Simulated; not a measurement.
# HgSnCu2S4, PBE +U: a self-consistent calculation at fixed positions

Program: an electronic-structure code (development build), plane waves with its own PAW datasets. The cell is strained, with displaced atoms. It was generated, and needn't be a real material.

## Input

Lengths are in Å, energies in eV and positions fractional. Keys for the starting density, mixing and convergence are left out.

```yaml
crystal:
  lattice:
    - [-0.029491, 5.73325, 0.060734]
    - [5.913619, -0.029491, 0.001802]
    - [2.940311, 2.792777, -5.49644]
  atoms:
    - { symbol: Hg, position: [0.006829, 0.988582, 0.982209] }
    - { symbol: Sn, position: [0.513783, 0.468494, 0.947682] }
    - { symbol: Cu, position: [0.223366, 0.809765, 0.499708] }
    - { symbol: Cu, position: [0.778652, 0.280261, 0.472232] }
    - { symbol: S, position: [0.576847, 0.589242, 0.288808] }
    - { symbol: S, position: [0.351281, 0.845223, 0.731337] }
    - { symbol: S, position: [0.107295, 0.122233, 0.263101] }
    - { symbol: S, position: [0.884994, 0.362678, 0.753639] }
kpoints:
  mp_grid: { grid: [4, 4, 3], shift: [0.5, 0.5, 0.5] }
magnetization:
  spin_polarized: true
scf:
  occupations: { method: fermi_dirac }
hamiltonian:
  pseudopotentials: { kind: paw }
  xc: pbe
  hubbard:
    projectors: all-electron-ortho-atomic
    sites: [{ species: Cu, l: d, u_eff: 4.65 }]
    double_counting: amf
basis:
  ecutwfc: 420
```

## Result

- Free energy: -36697.1899 eV per cell, -4587.1487 eV per atom (its zero depends on the PAW datasets)
- Energy extrapolated to zero smearing: -36697.1781 eV per cell
- Valence electrons: 96
- k-points at the start of the run: 24
- Spin: collinear, with every site's spin moment under 0.01 μB

Electrons near each atom are the smooth valence density's integral over a sphere (radii in Å: Hg 1.40, Sn 1.40, Cu 1.40, S 1.32). The spheres may overlap, only waves up to 11 Å⁻¹ are summed, and the values aren't ionic charges.

| Atom | Electrons |
|---|---|
| Hg 1 | 18.62 |
| Sn 2 | 12.26 |
| Cu 3 | 18.73 |
| Cu 4 | 18.36 |
| S 5 | 5.17 |
| S 6 | 5.47 |
| S 7 | 5.41 |
| S 8 | 5.47 |

Long-wave Fourier components of the smooth valence density, as its integral over the cell times exp(-iG·r), in electrons:

| h k l | d, Å | Re | Im |
|---|---|---|---|
| 0 0 1 | 5.527 | -8.61 | 2.56 |
| 0 1 0 | 5.216 | 7.80 | -2.28 |
| 0 1 1 | 5.212 | 0.04 | -2.06 |
| 1 0 0 | 5.133 | 11.7 | -1.14 |
| 1 0 1 | 5.045 | 3.85 | -0.41 |
| 1 -1 0 | 4.137 | -5.47 | -11.8 |
| 1 1 1 | 4.095 | -8.04 | 13.3 |
| 1 -1 -1 | 3.336 | 47.7 | 9.44 |
| 1 1 0 | 3.315 | 54.0 | -18.9 |
| 1 -1 1 | 3.288 | 49.1 | -1.06 |
| 1 1 2 | 3.266 | 47.4 | 17.4 |
| 1 0 -1 | 3.130 | -1.65 | 1.57 |
| 0 1 -1 | 3.128 | 5.29 | 0.11 |
| 0 1 2 | 3.126 | 15.3 | -4.18 |

This state isn't known to be the ground state.
